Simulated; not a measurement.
# Cs2Au2Br4, a composed functional: a self-consistent calculation at fixed positions

Program: an electronic-structure code (development build), plane waves with its own PAW datasets. The cell is a known structure type with other elements put in, then strained and with its atoms displaced. It was generated, and needn't be a real material.

## Input

Lengths are in Å, energies in eV and positions fractional. Keys for the starting density, mixing and convergence are left out.

```yaml
crystal:
  lattice:
    - [0.016546, 4.526464, -0.016359]
    - [9.782427, -2.227261, 0.067354]
    - [-0.035378, 0.021263, -5.863343]
  atoms:
    - { symbol: Cs, position: [0.642339, 0.201423, 0.795921] }
    - { symbol: Cs, position: [0.428607, 0.841768, 0.244262] }
    - { symbol: Au, position: [0.171284, 0.421878, 0.252229] }
    - { symbol: Au, position: [0.777696, 0.599855, 0.736418] }
    - { symbol: Br, position: [0.905467, 0.851573, 0.739284] }
    - { symbol: Br, position: [0.020823, 0.132033, 0.254679] }
    - { symbol: Br, position: [0.194408, 0.41706, 0.719568] }
    - { symbol: Br, position: [0.784539, 0.544874, 0.244308] }
kpoints:
  mp_grid: { grid: [3, 1, 2], shift: [0, 0, 0] }
magnetization:
  spin_polarized: false
scf:
  occupations: { method: gaussian, width: 0.1083 }
hamiltonian:
  pseudopotentials: { kind: paw }
  xc: { preset: r2scan0, exx: 0.056 }
basis:
  ecutwfc: 500
```

## Result

The hybrid ran on the mesh above. Its free energy and density were then corrected to a 4×2×3 mesh, by adding the change that an r2SCAN run showed between the two meshes.

- Free energy: -48875.5752 eV per cell, -6109.4469 eV per atom (its zero depends on the PAW datasets)
- Valence electrons: 84
- k-points at the start of the run: 4
- Spin: not polarised

Electrons near each atom are the smooth valence density's integral over a sphere (radii in Å: Cs 1.40, Au 1.40, Br 1.40). The spheres may overlap, only waves up to 11 Å⁻¹ are summed, and the values aren't ionic charges.

| Atom | Electrons |
|---|---|
| Cs 1 | 6.72 |
| Cs 2 | 6.68 |
| Au 3 | 17.85 |
| Au 4 | 17.74 |
| Br 5 | 6.16 |
| Br 6 | 6.11 |
| Br 7 | 6.16 |
| Br 8 | 6.24 |

Long-wave Fourier components of the smooth valence density, as its integral over the cell times exp(-iG·r), in electrons:

| h k l | d, Å | Re | Im |
|---|---|---|---|
| 0 1 0 | 9.790 | -27.4 | 0.14 |
| 0 0 1 | 5.863 | -0.97 | -0.41 |
| 0 1 -1 | 5.057 | 12.9 | -1.48 |
| 0 1 1 | 5.003 | -8.40 | -1.96 |
| 0 2 0 | 4.895 | 11.4 | 1.45 |
| 1 0 0 | 4.417 | 13.1 | 5.53 |
| 1 -1 0 | 4.403 | 6.48 | 3.82 |
| 0 2 -1 | 3.780 | -19.2 | 6.84 |
| 0 2 1 | 3.735 | 15.7 | -7.72 |
| 1 1 0 | 3.732 | -22.0 | -2.84 |
| 1 -2 0 | 3.707 | -20.9 | -4.87 |
| 1 -1 1 | 3.537 | 22.9 | 6.45 |
| 1 0 1 | 3.535 | -26.6 | -2.54 |
| 1 0 -1 | 3.521 | 23.3 | 3.58 |

This state isn't known to be the ground state.
